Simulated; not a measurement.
# Bi2SrO6, a composed functional: a self-consistent calculation at fixed positions

Program: an electronic-structure code (development build), plane waves with its own PAW datasets. The cell is a crystal's, with a point defect. It was generated, and needn't be a real material.

## Input

Lengths are in Å, energies in eV and positions fractional. Keys for the starting density, mixing and convergence are left out.

```yaml
crystal:
  lattice:
    - [2.812636, 4.87408, 0.003534]
    - [-2.808694, 4.871804, -0.004818]
    - [0.00805, -0.000714, 5.407359]
  atoms:
    - { symbol: Bi, position: [0.008692, 0.997442, 0.009866] }
    - { symbol: Sr, position: [0.346896, 0.334219, 0.493368] }
    - { symbol: Bi, position: [0.704143, 0.646446, 0.511805] }
    - { symbol: O, position: [0.624248, 0.373968, 0.294122] }
    - { symbol: O, position: [0.991276, 0.651925, 0.262566] }
    - { symbol: O, position: [0.34019, 0.016693, 0.265319] }
    - { symbol: O, position: [0.995031, 0.39347, 0.729154] }
    - { symbol: O, position: [0.365607, 0.625139, 0.729628] }
    - { symbol: O, position: [0.632655, 0.998355, 0.731177] }
kpoints:
  mp_grid: { grid: [2, 2, 2], shift: [0, 0, 0] }
magnetization:
  spin_polarized: false
scf:
  occupations: { method: fermi_dirac }
hamiltonian:
  pseudopotentials: { kind: paw }
  xc: { exchange: pbe, correlation: pbe, exx: { coeff: 0.137 } }
total_charge: -2
basis:
  ecutwfc: 420
```

## Result

The hybrid ran on the mesh above. Its free energy and density were then corrected to a 4×4×4 mesh, by adding the change that a PBE run showed between the two meshes.

- Free energy: -31720.5158 eV per cell, -3524.5018 eV per atom (its zero depends on the PAW datasets)
- Valence electrons: 78
- k-points at the start of the run: 8
- Spin: not polarised

Electrons near each atom are the smooth valence density's integral over a sphere (radii in Å: Bi 1.40, Sr 1.40, O 0.95). The spheres may overlap, only waves up to 11 Å⁻¹ are summed, and the values aren't ionic charges.

| Atom | Electrons |
|---|---|
| Bi 1 | 12.52 |
| Sr 2 | 9.01 |
| Bi 3 | 13.17 |
| O 4 | 5.73 |
| O 5 | 5.69 |
| O 6 | 5.63 |
| O 7 | 5.77 |
| O 8 | 5.66 |
| O 9 | 5.67 |

Long-wave Fourier components of the smooth valence density, as its integral over the cell times exp(-iG·r), in electrons:

| h k l | d, Å | Re | Im |
|---|---|---|---|
| 0 0 1 | 5.407 | -12.2 | -0.03 |
| 1 1 0 | 4.873 | -2.30 | -2.04 |
| 1 0 0 | 4.871 | 0.52 | 3.79 |
| 0 1 0 | 4.868 | -3.52 | 3.40 |
| 1 0 1 | 3.624 | 14.5 | -6.17 |
| 0 1 -1 | 3.623 | 19.9 | 0.55 |
| 1 1 -1 | 3.620 | 16.4 | 3.41 |
| 1 1 1 | 3.619 | 16.4 | 0.03 |
| 1 0 -1 | 3.615 | 17.6 | -3.80 |
| 0 1 1 | 3.613 | 17.6 | -3.42 |
| 2 1 0 | 2.814 | 4.69 | -4.10 |
| 1 2 0 | 2.812 | 6.30 | -0.55 |
| 1 -1 0 | 2.811 | 7.59 | -5.11 |
| 0 0 2 | 2.704 | -6.06 | -0.99 |

This state isn't known to be the ground state.
